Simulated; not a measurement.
# KRu4O7, a composed functional: a self-consistent calculation at fixed positions

Program: an electronic-structure code (development build), plane waves with its own PAW datasets. The cell is a crystal's, with a point defect. It was generated, and needn't be a real material.

## Input

Lengths are in Å, energies in eV and positions fractional. Keys for the starting density, mixing and convergence are left out.

```yaml
crystal:
  lattice:
    - [0.040814, 0.068485, 3.14684]
    - [4.563752, -4.806808, 1.529825]
    - [4.673531, 4.957401, -1.401216]
  atoms:
    - { symbol: K, position: [0.484198, 0.008885, 0.005892] }
    - { symbol: Ru, position: [0.144536, 0.177229, 0.522053] }
    - { symbol: Ru, position: [0.306449, 0.483815, 0.180783] }
    - { symbol: Ru, position: [0.820592, 0.829281, 0.474426] }
    - { symbol: Ru, position: [0.667461, 0.527223, 0.828813] }
    - { symbol: O, position: [0.155923, 0.952144, 0.344984] }
    - { symbol: O, position: [0.177539, 0.661313, 0.948972] }
    - { symbol: O, position: [0.810503, 0.036002, 0.663637] }
    - { symbol: O, position: [0.848861, 0.333416, 0.061914] }
    - { symbol: O, position: [0.181854, 0.382269, 0.717598] }
    - { symbol: O, position: [0.534238, 0.29889, 0.376832] }
    - { symbol: O, position: [0.83278, 0.619503, 0.276048] }
kpoints:
  mp_grid: { grid: [6, 3, 3], shift: [0.0, 0.0, 0.0] }
magnetization:
  spin_polarized: false
scf:
  occupations: { method: fermi_dirac }
  lower_state_search: "off"
hamiltonian:
  pseudopotentials: { kind: paw }
  xc: { exchange: r2scan, correlation: pbe }
total_charge: -2
basis:
  ecutwfc: 500
```

## Result

- Free energy: -29050.3001 eV per cell, -2420.8583 eV per atom (its zero depends on the PAW datasets)
- Energy extrapolated to zero smearing: -29050.1819 eV per cell
- Valence electrons: 117
- k-points at the start of the run: 28
- Spin: not polarised

Electrons near each atom are the smooth valence density's integral over a sphere (radii in Å: K 1.40, Ru 1.40, O 0.95). The spheres may overlap, only waves up to 11 Å⁻¹ are summed, and the values aren't ionic charges.

| Atom | Electrons |
|---|---|
| K 1 | 7.94 |
| Ru 2 | 16.14 |
| Ru 3 | 16.43 |
| Ru 4 | 16.12 |
| Ru 5 | 15.85 |
| O 6 | 5.92 |
| O 7 | 5.88 |
| O 8 | 5.89 |
| O 9 | 5.84 |
| O 10 | 5.90 |
| O 11 | 5.84 |
| O 12 | 5.99 |

Long-wave Fourier components of the smooth valence density, as its integral over the cell times exp(-iG·r), in electrons:

| h k l | d, Å | Re | Im |
|---|---|---|---|
| 0 0 1 | 6.832 | -9.35 | -5.13 |
| 0 1 0 | 6.626 | -12.4 | -4.72 |
| 0 1 -1 | 4.911 | -27.5 | 2.42 |
| 0 1 1 | 4.616 | -21.1 | 5.23 |
| 0 0 2 | 3.416 | 7.65 | 4.92 |
| 0 2 0 | 3.313 | 13.8 | 1.63 |
| 0 1 -2 | 3.116 | 36.9 | 0.74 |
| 0 2 -1 | 3.056 | 12.2 | -6.93 |
| 1 0 0 | 3.032 | 5.37 | 0.81 |
| 1 1 0 | 3.000 | -4.92 | 4.02 |
| 0 1 2 | 2.963 | 11.3 | -2.23 |
| 1 1 -1 | 2.957 | -2.33 | -2.35 |
| 1 0 -1 | 2.953 | -5.33 | -3.17 |
| 0 2 1 | 2.911 | 24.3 | -1.71 |

This state isn't known to be the ground state.
